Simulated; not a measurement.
# Eu2O2, PBE +U: a self-consistent calculation at fixed positions

Program: an electronic-structure code (development build), plane waves with its own PAW datasets. The cell is a known structure type with other elements put in, at an estimated volume. It was generated, and needn't be a real material.

## Input

Lengths are in Å, energies in eV and positions fractional. Keys for the starting density, mixing and convergence are left out.

```yaml
crystal:
  lattice:
    - [2.54590789, 2.54590789, 0.0]
    - [-2.54590789, 2.54590789, 0.0]
    - [0.0, 0.0, 5.09181578]
  atoms:
    - { symbol: Eu, position: [0.0, 0.0, 0.0], spin: 7.0 }
    - { symbol: Eu, position: [0.5, 0.5, 0.5], spin: 7.0 }
    - { symbol: O, position: [0.0, 0.0, 0.5] }
    - { symbol: O, position: [0.5, 0.5, 0.0] }
kpoints:
  mp_grid: { grid: [5, 5, 4], shift: [0.0, 0.0, 0.0] }
magnetization:
  spin_polarized: true
scf:
  occupations: { method: fermi_dirac }
hamiltonian:
  pseudopotentials: { kind: paw }
  xc: pbe
  hubbard:
    projectors: all-electron-ortho-atomic
    sites: [{ species: Eu, l: f, u_eff: 2.46 }]
basis:
  ecutwfc: 420
```

## Result

- Free energy: -18673.4959 eV per cell, -4668.3740 eV per atom (its zero depends on the PAW datasets)
- Energy extrapolated to zero smearing: -18673.4728 eV per cell
- Valence electrons: 46
- k-points at the start of the run: 18
- Spin: collinear
- Total spin moment of the cell: about 14.0 μB

Electrons near each atom are the smooth valence density's integral over a sphere (radii in Å: Eu 1.40, O 0.95). The spheres may overlap, only waves up to 11 Å⁻¹ are summed, and the values aren't ionic charges. The spin moments are the program's own, from other spheres that don't overlap.

| Atom | Electrons | Spin moment, μB |
|---|---|---|
| Eu 1 | 14.93 | 6.67 |
| Eu 2 | 14.93 | 6.67 |
| O 3 | 5.63 | -0.09 |
| O 4 | 5.63 | -0.09 |

Long-wave Fourier components of the smooth valence density, as its integral over the cell times exp(-iG·r), in electrons:

| h k l | d, Å | Re | Im |
|---|---|---|---|
| 0 1 1 | 2.940 | 10.3 | 0.00 |
| 0 1 -1 | 2.940 | 10.3 | 0.00 |
| 1 0 1 | 2.940 | 10.3 | 0.00 |
| 1 0 -1 | 2.940 | 10.3 | 0.00 |
| 0 0 2 | 2.546 | 24.8 | 0.00 |
| 1 1 0 | 2.546 | 24.8 | 0.00 |
| 1 -1 0 | 2.546 | 24.8 | 0.00 |
| 0 2 0 | 1.800 | 15.0 | 0.00 |
| 1 1 2 | 1.800 | 15.0 | 0.00 |
| 1 1 -2 | 1.800 | 15.0 | 0.00 |
| 1 -1 2 | 1.800 | 15.0 | 0.00 |
| 1 -1 -2 | 1.800 | 15.0 | 0.00 |
| 2 0 0 | 1.800 | 15.0 | 0.00 |
| 0 1 3 | 1.535 | 3.34 | 0.00 |

This state isn't known to be the ground state.
